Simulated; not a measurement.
# Au4Yb2Si4, PBE +U: a self-consistent calculation at fixed positions

Program: an electronic-structure code (development build), plane waves with its own PAW datasets. The cell is a known structure type with other elements put in, at an estimated volume. It was generated, and needn't be a real material.

## Input

Lengths are in Å, energies in eV and positions fractional. Keys for the starting density, mixing and convergence are left out.

```yaml
crystal:
  lattice:
    - [4.17461399, 4.17461399, 0.0]
    - [-4.17461399, 4.17461399, 0.0]
    - [2.087307, 2.087307, -4.84895976]
  atoms:
    - { symbol: Au, position: [0.0, 0.75, 0.5] }
    - { symbol: Au, position: [0.5, 0.25, 0.5] }
    - { symbol: Au, position: [0.0, 0.25, 0.5] }
    - { symbol: Au, position: [0.5, 0.75, 0.5] }
    - { symbol: Yb, position: [0.0, 0.0, 0.0] }
    - { symbol: Yb, position: [0.5, 0.5, 0.0] }
    - { symbol: Si, position: [0.39, 0.0, 0.22] }
    - { symbol: Si, position: [0.89, 0.5, 0.22] }
    - { symbol: Si, position: [0.11, 0.5, 0.78] }
    - { symbol: Si, position: [0.61, 0.0, 0.78] }
kpoints:
  mp_grid: { grid: [4, 3, 4], shift: [0.0, 0.0, 0.0] }
magnetization:
  spin_polarized: true
scf:
  occupations: { method: fermi_dirac, width: 0.0433 }
hamiltonian:
  pseudopotentials: { kind: paw }
  xc: pbe
  hubbard:
    projectors: all-electron-ortho-atomic
    sites: [{ species: Yb, l: f, u: 4.85, j: 1.0 }]
basis:
  ecutwfc: 420
```

## Result

- Free energy: -82733.8976 eV per cell, -8273.3898 eV per atom (its zero depends on the PAW datasets)
- Energy extrapolated to zero smearing: -82733.8847 eV per cell
- Valence electrons: 140
- k-points at the start of the run: 14
- Spin: collinear, with every site's spin moment under 0.01 μB

Electrons near each atom are the smooth valence density's integral over a sphere (radii in Å: Au 1.40, Yb 1.40, Si 1.40). The spheres may overlap, only waves up to 11 Å⁻¹ are summed, and the values aren't ionic charges.

| Atom | Electrons |
|---|---|
| Au 1 | 18.17 |
| Au 2 | 18.17 |
| Au 3 | 18.17 |
| Au 4 | 18.17 |
| Yb 5 | 22.17 |
| Yb 6 | 22.17 |
| Si 7 | 3.92 |
| Si 8 | 3.92 |
| Si 9 | 3.92 |
| Si 10 | 3.92 |

Long-wave Fourier components of the smooth valence density, as its integral over the cell times exp(-iG·r), in electrons:

| h k l | d, Å | Re | Im |
|---|---|---|---|
| 0 0 1 | 4.849 | -19.7 | 0.00 |
| 1 1 0 | 3.834 | 31.6 | 0.00 |
| 1 -1 0 | 3.834 | 31.6 | 0.00 |
| 1 1 1 | 3.834 | 31.6 | 0.00 |
| 1 -1 1 | 3.834 | 31.6 | 0.00 |
| 0 2 0 | 2.952 | -9.34 | 0.00 |
| 2 0 1 | 2.952 | -9.28 | 0.00 |
| 1 1 -1 | 2.556 | 30.7 | 0.00 |
| 1 -1 -1 | 2.556 | 30.7 | 0.00 |
| 1 1 2 | 2.556 | 30.7 | 0.00 |
| 1 -1 2 | 2.556 | 30.7 | 0.00 |
| 0 2 1 | 2.521 | 69.0 | 0.00 |
| 0 2 -1 | 2.521 | 69.0 | 0.00 |
| 2 0 0 | 2.521 | 69.0 | 0.00 |

This state isn't known to be the ground state.
